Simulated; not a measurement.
# Ru3Al3Ge2Zr2S2, PBE: a self-consistent calculation at fixed positions

Program: an electronic-structure code (development build), plane waves with its own PAW datasets. The cell is a stack of two films. It was generated, and needn't be a real material.

## Input

Lengths are in Å, energies in eV and positions fractional. Keys for the starting density, mixing and convergence are left out.

```yaml
crystal:
  lattice:
    - [3.888671, -0.060174, -0.071678]
    - [0.050664, -3.232292, 0.0571]
    - [-0.273732, -0.25899, 15.524859]
  atoms:
    - { symbol: Ru, position: [0.18197, 0.80158, 0.070904] }
    - { symbol: Ru, position: [0.686177, 0.732799, 0.209943] }
    - { symbol: Ru, position: [0.108993, 0.740971, 0.336619] }
    - { symbol: Al, position: [0.720161, 0.277914, 0.063157] }
    - { symbol: Al, position: [0.155891, 0.238755, 0.217941] }
    - { symbol: Al, position: [0.670716, 0.182779, 0.342016] }
    - { symbol: Ge, position: [0.685002, 0.159079, 0.90148] }
    - { symbol: Ge, position: [0.053775, 0.712142, 0.892296] }
    - { symbol: Zr, position: [0.124031, 0.087155, 0.505651] }
    - { symbol: Zr, position: [0.617265, 0.642529, 0.76966] }
    - { symbol: S, position: [0.090538, 0.020133, 0.675406] }
    - { symbol: S, position: [0.65639, 0.680226, 0.559168] }
kpoints:
  mp_grid: { grid: [5, 6, 2], shift: [0.0, 0.5, 0.0] }
magnetization:
  spin_polarized: false
scf:
  occupations: { method: fermi_dirac }
  lower_state_search: "off"
hamiltonian:
  pseudopotentials: { kind: paw }
  xc: pbe
basis:
  ecutwfc: 420
```

## Result

- Free energy: -38012.0261 eV per cell, -3167.6688 eV per atom (its zero depends on the PAW datasets)
- Energy extrapolated to zero smearing: -38011.8901 eV per cell
- Valence electrons: 121
- k-points at the start of the run: 30
- Spin: not polarised

Electrons near each atom are the smooth valence density's integral over a sphere (radii in Å: Ru 1.40, Al 1.40, Ge 1.40, Zr 1.40, S 1.32). The spheres may overlap, only waves up to 11 Å⁻¹ are summed, and the values aren't ionic charges.

| Atom | Electrons |
|---|---|
| Ru 1 | 15.21 |
| Ru 2 | 15.48 |
| Ru 3 | 15.56 |
| Al 4 | 2.53 |
| Al 5 | 2.85 |
| Al 6 | 2.76 |
| Ge 7 | 13.78 |
| Ge 8 | 13.64 |
| Zr 9 | 10.08 |
| Zr 10 | 10.17 |
| S 11 | 5.36 |
| S 12 | 5.50 |

Long-wave Fourier components of the smooth valence density, as its integral over the cell times exp(-iG·r), in electrons:

| h k l | d, Å | Re | Im |
|---|---|---|---|
| 0 0 1 | 15.510 | 15.3 | -5.75 |
| 0 0 2 | 7.755 | -3.86 | 13.1 |
| 0 0 3 | 5.170 | -10.0 | 13.7 |
| 1 0 0 | 3.885 | 16.3 | 1.22 |
| 0 0 4 | 3.877 | -8.18 | -5.81 |
| 1 0 -1 | 3.802 | 5.62 | 11.4 |
| 1 0 1 | 3.736 | -9.96 | 1.56 |
| 1 0 -2 | 3.526 | 14.0 | -23.7 |
| 1 0 2 | 3.424 | 5.85 | -5.98 |
| 0 1 0 | 3.230 | 8.13 | 33.8 |
| 0 1 1 | 3.184 | 14.0 | 7.76 |
| 1 0 -3 | 3.163 | 27.3 | -15.3 |
| 0 1 -1 | 3.140 | -15.3 | 7.68 |
| 0 0 5 | 3.102 | -23.7 | 2.54 |

This state isn't known to be the ground state.
